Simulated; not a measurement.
# Mn4Sb4Er4, PBE: a self-consistent calculation at fixed positions

Program: an electronic-structure code (development build), plane waves with its own PAW datasets. The cell is a known structure type with other elements put in, then strained and with its atoms displaced. It was generated, and needn't be a real material.

## Input

Lengths are in Å, energies in eV and positions fractional. Keys for the starting density, mixing and convergence are left out.

```yaml
crystal:
  lattice:
    - [7.422335, 0.033602, -0.030746]
    - [0.01964, 4.415425, -0.034134]
    - [-0.035645, -0.067707, 8.59044]
  atoms:
    - { symbol: Mn, position: [0.104981, 0.154107, 0.038836] }
    - { symbol: Mn, position: [0.365786, 0.714293, 0.591363] }
    - { symbol: Mn, position: [0.619576, 0.3631, 0.464157] }
    - { symbol: Mn, position: [0.896301, 0.70496, 0.905345] }
    - { symbol: Sb, position: [0.307523, 0.280893, 0.374755] }
    - { symbol: Sb, position: [0.251161, 0.702632, 0.851404] }
    - { symbol: Sb, position: [0.790948, 0.145814, 0.131259] }
    - { symbol: Sb, position: [0.717249, 0.795441, 0.572159] }
    - { symbol: Er, position: [0.061378, 0.258219, 0.657682] }
    - { symbol: Er, position: [0.504381, 0.805599, 0.149163] }
    - { symbol: Er, position: [0.523566, 0.236079, 0.836463] }
    - { symbol: Er, position: [0.988222, 0.762404, 0.339244] }
kpoints:
  mp_grid: { grid: [3, 4, 2], shift: [0.0, 0.0, 0.5] }
magnetization:
  spin_polarized: false
scf:
  occupations: { method: fermi_dirac }
  lower_state_search: "off"
hamiltonian:
  pseudopotentials: { kind: paw }
  xc: pbe
basis:
  ecutwfc: 420
```

## Result

- Free energy: -89875.6144 eV per cell, -7489.6345 eV per atom (its zero depends on the PAW datasets)
- Energy extrapolated to zero smearing: -89874.2849 eV per cell
- Valence electrons: 208
- k-points at the start of the run: 12
- Spin: not polarised

Electrons near each atom are the smooth valence density's integral over a sphere (radii in Å: Mn 1.40, Sb 1.40, Er 1.40). The spheres may overlap, only waves up to 11 Å⁻¹ are summed, and the values aren't ionic charges.

| Atom | Electrons |
|---|---|
| Mn 1 | 14.25 |
| Mn 2 | 14.54 |
| Mn 3 | 14.71 |
| Mn 4 | 14.12 |
| Sb 5 | 13.27 |
| Sb 6 | 13.42 |
| Sb 7 | 13.37 |
| Sb 8 | 13.43 |
| Er 9 | 20.02 |
| Er 10 | 20.08 |
| Er 11 | 20.01 |
| Er 12 | 20.04 |

Long-wave Fourier components of the smooth valence density, as its integral over the cell times exp(-iG·r), in electrons:

| h k l | d, Å | Re | Im |
|---|---|---|---|
| 0 0 1 | 8.589 | -4.25 | 7.15 |
| 1 0 0 | 7.422 | -2.88 | -3.43 |
| 1 0 -1 | 5.639 | -8.74 | 2.99 |
| 1 0 1 | 5.593 | 14.4 | -0.55 |
| 0 1 0 | 4.415 | 5.36 | 5.00 |
| 0 0 2 | 4.295 | 6.61 | 0.17 |
| 0 1 -1 | 3.952 | 7.50 | 11.6 |
| 0 1 1 | 3.902 | 30.6 | -14.6 |
| 1 1 0 | 3.809 | 0.27 | 7.14 |
| 1 -1 0 | 3.780 | 10.2 | 4.04 |
| 1 0 -2 | 3.731 | -9.45 | 4.15 |
| 2 0 0 | 3.711 | 28.7 | -6.85 |
| 1 0 2 | 3.704 | 6.44 | 14.3 |
| 1 1 -1 | 3.505 | -0.62 | -3.63 |

This state isn't known to be the ground state.
